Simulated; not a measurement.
# VPt3, a composed functional: a self-consistent calculation at fixed positions

Program: an electronic-structure code (development build), plane waves with its own PAW datasets. The cell is a slab in vacuum. It was generated, and needn't be a real material.

## Input

Lengths are in Å, energies in eV and positions fractional. Keys for the starting density, mixing and convergence are left out.

```yaml
crystal:
  lattice:
    - [3.803645, 0.0, 0.0]
    - [0.291146, 5.531037, 0.0]
    - [0.0, 0.0, 15.676957]
  atoms:
    - { symbol: V, position: [0.942504, 0.64684, 0.108902] }
    - { symbol: Pt, position: [0.051848, 0.117384, 0.128146] }
    - { symbol: Pt, position: [0.48642, 0.866031, 0.046699] }
    - { symbol: Pt, position: [0.51193, 0.380455, 0.039752] }
kpoints:
  mp_grid: { grid: [5, 3, 1], shift: [0.0, 0.0, 0.0] }
magnetization:
  spin_polarized: false
scf:
  occupations: { method: fermi_dirac, width: 0.03 }
  lower_state_search: "off"
hamiltonian:
  pseudopotentials: { kind: paw }
  xc: { exchange: { rpw86: 0.47, b88: 0.53 }, correlation: pbesol }
basis:
  ecutwfc: 420
```

## Result

- Free energy: -40717.1223 eV per cell, -10179.2806 eV per atom (its zero depends on the PAW datasets)
- Energy extrapolated to zero smearing: -40717.1116 eV per cell
- Valence electrons: 67
- k-points at the start of the run: 8
- Spin: not polarised

Electrons near each atom are the smooth valence density's integral over a sphere (radii in Å: V 1.40, Pt 1.40). The spheres may overlap, only waves up to 11 Å⁻¹ are summed, and the values aren't ionic charges.

| Atom | Electrons |
|---|---|
| V 1 | 12.22 |
| Pt 2 | 16.91 |
| Pt 3 | 17.07 |
| Pt 4 | 16.86 |

Long-wave Fourier components of the smooth valence density, as its integral over the cell times exp(-iG·r), in electrons:

| h k l | d, Å | Re | Im |
|---|---|---|---|
| 0 0 1 | 15.677 | 56.1 | -30.2 |
| 0 0 2 | 7.838 | 30.2 | -45.4 |
| 0 1 0 | 5.531 | 3.69 | -0.54 |
| 0 0 3 | 5.226 | 4.31 | -41.6 |
| 0 1 1 | 5.216 | 0.32 | -3.62 |
| 0 1 -1 | 5.216 | 2.70 | 4.69 |
| 0 1 2 | 4.519 | -3.38 | -2.24 |
| 0 1 -2 | 4.519 | -2.77 | 7.18 |
| 0 0 4 | 3.919 | -10.0 | -26.3 |
| 0 1 3 | 3.799 | -3.66 | 1.39 |
| 0 1 -3 | 3.799 | -8.54 | 4.16 |
| 1 0 0 | 3.798 | -4.63 | -0.91 |
| 1 0 1 | 3.692 | -10.1 | -7.67 |
| 1 0 -1 | 3.692 | -8.25 | 7.00 |

This state isn't known to be the ground state.
